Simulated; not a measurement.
# Mg2V2O6, PBE: a self-consistent calculation at fixed positions

Program: an electronic-structure code (development build), plane waves with its own PAW datasets. The cell is a known structure type with other elements put in, at an estimated volume. It was generated, and needn't be a real material.

## Input

Lengths are in Å, energies in eV and positions fractional. Keys for the starting density, mixing and convergence are left out.

```yaml
crystal:
  lattice:
    - [2.48682675, 4.30730755, 0.0]
    - [-2.48682675, 4.30730755, 0.0]
    - [-2.48682675, 1.43576555, 4.55902136]
  atoms:
    - { symbol: Mg, position: [0.35563, 0.28874, 0.06689] }
    - { symbol: Mg, position: [0.64437, 0.71126, 0.93311] }
    - { symbol: V, position: [0.14496, 0.71008, 0.43488] }
    - { symbol: V, position: [0.85504, 0.28992, 0.56512] }
    - { symbol: O, position: [0.56231, 0.21308, 0.73923] }
    - { symbol: O, position: [0.22461, 0.82308, 0.73923] }
    - { symbol: O, position: [0.95231, 0.48538, 0.73923] }
    - { symbol: O, position: [0.43769, 0.78692, 0.26077] }
    - { symbol: O, position: [0.77539, 0.17692, 0.26077] }
    - { symbol: O, position: [0.04769, 0.51462, 0.26077] }
kpoints:
  mp_grid: { grid: [5, 5, 4], shift: [0.0, 0.5, 0.5] }
magnetization:
  spin_polarized: true
  magnetic_field: -10.9
scf:
  occupations: { method: fermi_dirac }
hamiltonian:
  pseudopotentials: { kind: paw }
  xc: pbe
basis:
  ecutwfc: 420
```

## Result

- Free energy: -13087.0803 eV per cell, -1308.7080 eV per atom (its zero depends on the PAW datasets)
- Energy extrapolated to zero smearing: -13086.9976 eV per cell
- Valence electrons: 82
- k-points at the start of the run: 50
- Spin: collinear
- Total spin moment of the cell: about -2.0 μB

Electrons near each atom are the smooth valence density's integral over a sphere (radii in Å: Mg 1.40, V 1.40, O 0.95). The spheres may overlap, only waves up to 11 Å⁻¹ are summed, and the values aren't ionic charges. The spin moments are the program's own, from other spheres that don't overlap.

| Atom | Electrons | Spin moment, μB |
|---|---|---|
| Mg 1 | 9.78 | 0.00 |
| Mg 2 | 9.78 | 0.00 |
| V 3 | 13.51 | -0.75 |
| V 4 | 13.51 | -0.75 |
| O 5 | 5.78 | 0.01 |
| O 6 | 5.78 | 0.01 |
| O 7 | 5.78 | 0.01 |
| O 8 | 5.78 | 0.01 |
| O 9 | 5.78 | 0.01 |
| O 10 | 5.78 | 0.01 |

Long-wave Fourier components of the smooth valence density, as the integral over the cell of the density times exp(-iG·r), in electrons:

| h k l | d, Å | Re | Im |
|---|---|---|---|
| 0 0 1 | 4.559 | -5.90 | 0.00 |
| 0 1 1 | 4.108 | 4.17 | 0.00 |
| 1 0 0 | 4.108 | 4.17 | 0.00 |
| 1 1 0 | 4.108 | 4.17 | 0.00 |
| 0 1 0 | 3.645 | -11.5 | 0.00 |
| 1 0 -1 | 3.645 | -11.5 | 0.00 |
| 1 1 1 | 3.645 | -11.5 | 0.00 |
| 1 0 1 | 2.678 | -22.7 | 0.00 |
| 0 1 2 | 2.678 | -22.7 | 0.00 |
| 1 1 -1 | 2.678 | -22.7 | 0.00 |
| 1 -1 -1 | 2.487 | 16.0 | 0.00 |
| 2 1 0 | 2.487 | 16.0 | 0.00 |
| 1 2 1 | 2.487 | 16.0 | 0.00 |
| 0 1 -1 | 2.309 | -0.96 | 0.00 |

This state isn't known to be the ground state.
